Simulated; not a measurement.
# Y2C2I2, r2SCAN: a self-consistent calculation at fixed positions

Program: an electronic-structure code (development build), plane waves with its own PAW datasets. The cell is strained, with displaced atoms. It was generated, and needn't be a real material.

## Input

Lengths are in Å, energies in eV and positions fractional. Keys for the starting density, mixing and convergence are left out.

```yaml
crystal:
  lattice:
    - [-0.054622, 3.867183, 0.096175]
    - [3.607207, -1.984271, -0.016069]
    - [0.447403, -0.266319, -10.326566]
  atoms:
    - { symbol: "Y", position: [0.144591, 0.319819, 0.859464] }
    - { symbol: "Y", position: [0.867036, 0.745609, 0.13862] }
    - { symbol: C, position: [0.432665, 0.833471, 0.971848] }
    - { symbol: C, position: [0.559368, 0.125071, 0.032597] }
    - { symbol: I, position: [0.16584, 0.330267, 0.336514] }
    - { symbol: I, position: [0.822837, 0.646778, 0.671855] }
kpoints:
  mp_grid: { grid: [5, 5, 2], shift: [0.5, 0.5, 0.5] }
magnetization:
  spin_polarized: false
scf:
  occupations: { method: fermi_dirac }
  lower_state_search: "off"
hamiltonian:
  pseudopotentials: { kind: paw }
  xc: r2scan
basis:
  ecutwfc: 500
```

## Result

- Free energy: -23284.4453 eV per cell, -3880.7409 eV per atom (its zero depends on the PAW datasets)
- Energy extrapolated to zero smearing: -23284.4141 eV per cell
- Valence electrons: 64
- k-points at the start of the run: 25
- Spin: not polarised

Electrons near each atom are the smooth valence density's integral over a sphere (radii in Å: Y 1.40, C 1.06, I 1.40). The spheres may overlap, only waves up to 11 Å⁻¹ are summed, and the values aren't ionic charges.

| Atom | Electrons |
|---|---|
| Y 1 | 9.01 |
| Y 2 | 8.88 |
| C 3 | 4.46 |
| C 4 | 4.39 |
| I 5 | 15.19 |
| I 6 | 15.22 |

Long-wave Fourier components of the smooth valence density, as the integral over the cell of the density times exp(-iG·r), in electrons:

| h k l | d, Å | Re | Im |
|---|---|---|---|
| 0 0 1 | 10.320 | 4.52 | 0.39 |
| 0 0 2 | 5.160 | -10.9 | 0.57 |
| 0 1 0 | 3.577 | -12.3 | 0.08 |
| 0 0 3 | 3.440 | 16.6 | -2.17 |
| 1 -1 0 | 3.437 | 13.2 | 1.34 |
| 0 1 1 | 3.415 | -1.19 | -1.66 |
| 1 0 0 | 3.362 | 13.2 | -0.04 |
| 0 1 -1 | 3.345 | 15.6 | 4.98 |
| 1 -1 -1 | 3.322 | -14.4 | 2.51 |
| 1 0 -1 | 3.223 | 4.33 | 0.57 |
| 1 -1 1 | 3.203 | 3.77 | -0.56 |
| 1 0 1 | 3.170 | -14.3 | -0.58 |
| 0 1 2 | 2.987 | 31.3 | -1.48 |
| 1 -1 -2 | 2.944 | 14.2 | 1.49 |

This state isn't known to be the ground state.
